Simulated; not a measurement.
# IS, PBE with spin-orbit coupling: a self-consistent calculation at fixed positions

Program: an electronic-structure code (development build), plane waves with its own PAW datasets. The cell is a known structure type with other elements put in, at an estimated volume, with no exact symmetry. It was generated, and needn't be a real material.

## Input

Lengths are in Å, energies in eV and positions fractional. Keys for the starting density, mixing and convergence are left out.

```yaml
crystal:
  lattice:
    - [0.05317873, 3.07121967, 3.02698956]
    - [3.14903255, -0.04208727, 3.12225555]
    - [3.13091973, 3.14837383, -0.02397544]
  atoms:
    - { symbol: I, position: [0.98689, 0.992542, 0.004179] }
    - { symbol: S, position: [0.258647, 0.243192, 0.230248] }
kpoints:
  mp_grid: { grid: [5, 5, 5], shift: [0.0, 0.5, 0.0] }
magnetization:
  noncollinear: true
  spin_orbit: true
scf:
  occupations: { method: gaussian, width: 0.1151 }
hamiltonian:
  pseudopotentials: { kind: paw_fr }
  xc: pbe
basis:
  ecutwfc: 420
```

## Result

- Free energy: -8415.8606 eV per cell, -4207.9303 eV per atom (its zero depends on the PAW datasets)
- Energy extrapolated to zero smearing: -8415.8550 eV per cell
- Valence electrons: 23
- k-points at the start of the run: 63
- Spin: spinor wavefunctions, with every site's spin moment under 0.01 μB

Electrons near each atom are the smooth valence density's integral over a sphere (radii in Å: I 1.40, S 1.32). The spheres may overlap, only waves up to 11 Å⁻¹ are summed, and the values aren't ionic charges.

| Atom | Electrons |
|---|---|
| I 1 | 15.01 |
| S 2 | 5.20 |

Long-wave Fourier components of the smooth valence density, as its integral over the cell times exp(-iG·r), in electrons:

| h k l | d, Å | Re | Im |
|---|---|---|---|
| 0 1 0 | 3.651 | 11.7 | -2.85 |
| 0 0 1 | 3.622 | 12.0 | -3.64 |
| 1 1 1 | 3.585 | 11.0 | 4.48 |
| 1 0 0 | 3.504 | 11.1 | -2.31 |
| 1 0 1 | 3.129 | 7.64 | 0.41 |
| 0 1 1 | 3.113 | 7.67 | -0.28 |
| 1 1 0 | 3.084 | 7.50 | 1.39 |
| 0 1 -1 | 2.240 | 8.65 | 0.45 |
| 1 1 2 | 2.220 | 8.52 | 0.85 |
| 1 2 1 | 2.217 | 8.49 | 1.29 |
| 1 -1 0 | 2.194 | 8.52 | 0.13 |
| 1 0 -1 | 2.166 | 8.26 | 0.57 |
| 2 1 1 | 2.155 | 8.19 | 1.38 |
| 1 0 2 | 1.906 | 5.95 | 0.77 |

This state isn't known to be the ground state.
